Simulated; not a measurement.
# Au2Lu2Se6, PBE: a self-consistent calculation at fixed positions

Program: an electronic-structure code (development build), plane waves with its own PAW datasets. The cell is a known structure type with other elements put in, at an estimated volume. It was generated, and needn't be a real material.

## Input

Lengths are in Å, energies in eV and positions fractional. Keys for the starting density, mixing and convergence are left out.

```yaml
crystal:
  lattice:
    - [3.83188, 0.0, 0.0]
    - [1.91594, -6.216807, 0.0]
    - [0.0, 0.0, -9.438104]
  atoms:
    - { symbol: Au, position: [0.74823, 0.50354, 0.75] }
    - { symbol: Au, position: [0.25177, 0.49646, 0.25] }
    - { symbol: Lu, position: [0.0, 0.0, 0.0] }
    - { symbol: Lu, position: [0.0, 0.0, 0.5] }
    - { symbol: Se, position: [0.35622, 0.28756, 0.93766] }
    - { symbol: Se, position: [0.64378, 0.71244, 0.43766] }
    - { symbol: Se, position: [0.64378, 0.71244, 0.06234] }
    - { symbol: Se, position: [0.35622, 0.28756, 0.56234] }
    - { symbol: Se, position: [0.08646, 0.82708, 0.75] }
    - { symbol: Se, position: [0.91354, 0.17292, 0.25] }
kpoints:
  mp_grid: { grid: [5, 3, 2], shift: [0.5, 0.5, 0.0] }
magnetization:
  spin_polarized: false
scf:
  occupations: { method: fermi_dirac }
  lower_state_search: "off"
hamiltonian:
  pseudopotentials: { kind: paw }
  xc: pbe
basis:
  ecutwfc: 420
```

## Result

- Free energy: -88581.9572 eV per cell, -8858.1957 eV per atom (its zero depends on the PAW datasets)
- Energy extrapolated to zero smearing: -88581.7799 eV per cell
- Valence electrons: 184
- k-points at the start of the run: 16
- Spin: not polarised

Electrons near each atom are the smooth valence density's integral over a sphere (radii in Å: Au 1.40, Lu 1.40, Se 1.40). The spheres may overlap, only waves up to 11 Å⁻¹ are summed, and the values aren't ionic charges.

| Atom | Electrons |
|---|---|
| Au 1 | 17.60 |
| Au 2 | 17.60 |
| Lu 3 | 23.17 |
| Lu 4 | 23.17 |
| Se 5 | 14.98 |
| Se 6 | 14.98 |
| Se 7 | 14.98 |
| Se 8 | 14.98 |
| Se 9 | 15.09 |
| Se 10 | 15.09 |

Long-wave Fourier components of the smooth valence density, as its integral over the cell times exp(-iG·r), in electrons:

| h k l | d, Å | Re | Im |
|---|---|---|---|
| 0 1 0 | 6.217 | 11.2 | 0.00 |
| 0 1 1 | 5.192 | -4.65 | 0.00 |
| 0 1 -1 | 5.192 | 4.65 | 0.00 |
| 0 0 2 | 4.719 | 22.3 | 0.00 |
| 0 1 2 | 3.759 | 46.3 | 0.00 |
| 0 1 -2 | 3.759 | 46.3 | 0.00 |
| 1 0 0 | 3.662 | 28.4 | 0.00 |
| 1 1 0 | 3.662 | 28.4 | 0.00 |
| 1 0 1 | 3.414 | 0.32 | 0.00 |
| 1 0 -1 | 3.414 | -0.32 | 0.00 |
| 1 1 1 | 3.414 | -0.32 | 0.00 |
| 1 1 -1 | 3.414 | 0.32 | 0.00 |
| 0 2 0 | 3.108 | 7.05 | 0.00 |
| 0 2 1 | 2.952 | -24.1 | 0.00 |

This state isn't known to be the ground state.
